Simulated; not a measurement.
# Cs2MoCl5, r2SCAN: a self-consistent calculation at fixed positions

Program: an electronic-structure code (development build), plane waves with its own PAW datasets. The cell is a crystal's, with a point defect. It was generated, and needn't be a real material.

## Input

Lengths are in Å, energies in eV and positions fractional. Keys for the starting density, mixing and convergence are left out.

```yaml
crystal:
  lattice:
    - [-0.004087, 5.044276, 5.04786]
    - [5.051717, -0.003637, 5.04741]
    - [5.055094, 5.047201, -0.007013]
  atoms:
    - { symbol: Cs, position: [0.253886, 0.252559, 0.250433] }
    - { symbol: Cs, position: [0.747597, 0.736621, 0.760477] }
    - { symbol: Mo, position: [0.985977, 0.994624, 0.018052] }
    - { symbol: Cl, position: [0.253622, 0.760617, 0.217011] }
    - { symbol: Cl, position: [0.77508, 0.229228, 0.759842] }
    - { symbol: Cl, position: [0.786271, 0.242132, 0.19989] }
    - { symbol: Cl, position: [0.225813, 0.227182, 0.766526] }
    - { symbol: Cl, position: [0.772908, 0.767066, 0.231559] }
kpoints:
  mp_grid: { grid: [3, 3, 3], shift: [0.5, 0.0, 0.0] }
magnetization:
  spin_polarized: false
scf:
  occupations: { method: fermi_dirac }
  lower_state_search: "off"
hamiltonian:
  pseudopotentials: { kind: paw }
  xc: r2scan
basis:
  ecutwfc: 500
```

## Result

- Free energy: -21768.6713 eV per cell, -2721.0839 eV per atom (its zero depends on the PAW datasets)
- Energy extrapolated to zero smearing: -21768.4928 eV per cell
- Valence electrons: 67
- k-points at the start of the run: 14
- Spin: not polarised

Electrons near each atom are the smooth valence density's integral over a sphere (radii in Å: Cs 1.40, Mo 1.40, Cl 1.28). The spheres may overlap, only waves up to 11 Å⁻¹ are summed, and the values aren't ionic charges.

| Atom | Electrons |
|---|---|
| Cs 1 | 6.69 |
| Cs 2 | 6.69 |
| Mo 3 | 12.92 |
| Cl 4 | 6.28 |
| Cl 5 | 6.28 |
| Cl 6 | 6.38 |
| Cl 7 | 6.29 |
| Cl 8 | 6.35 |

Long-wave Fourier components of the smooth valence density, as its integral over the cell times exp(-iG·r), in electrons:

| h k l | d, Å | Re | Im |
|---|---|---|---|
| 0 0 1 | 5.838 | 16.6 | -6.85 |
| 1 0 0 | 5.833 | 15.1 | 6.77 |
| 0 1 0 | 5.833 | 13.9 | -5.66 |
| 1 1 1 | 5.827 | 16.0 | -5.86 |
| 0 1 1 | 5.055 | 16.4 | -1.45 |
| 1 1 0 | 5.051 | 5.02 | -0.89 |
| 1 0 1 | 5.048 | 4.93 | 0.96 |
| 1 0 -1 | 3.576 | 13.3 | 3.00 |
| 0 1 -1 | 3.573 | 4.04 | 0.95 |
| 1 -1 0 | 3.572 | 13.0 | 2.38 |
| 1 1 2 | 3.572 | 13.3 | -3.68 |
| 1 2 1 | 3.571 | 13.1 | -0.23 |
| 2 1 1 | 3.568 | 4.35 | 0.77 |
| 0 1 2 | 3.049 | 7.23 | 1.57 |

This state isn't known to be the ground state.
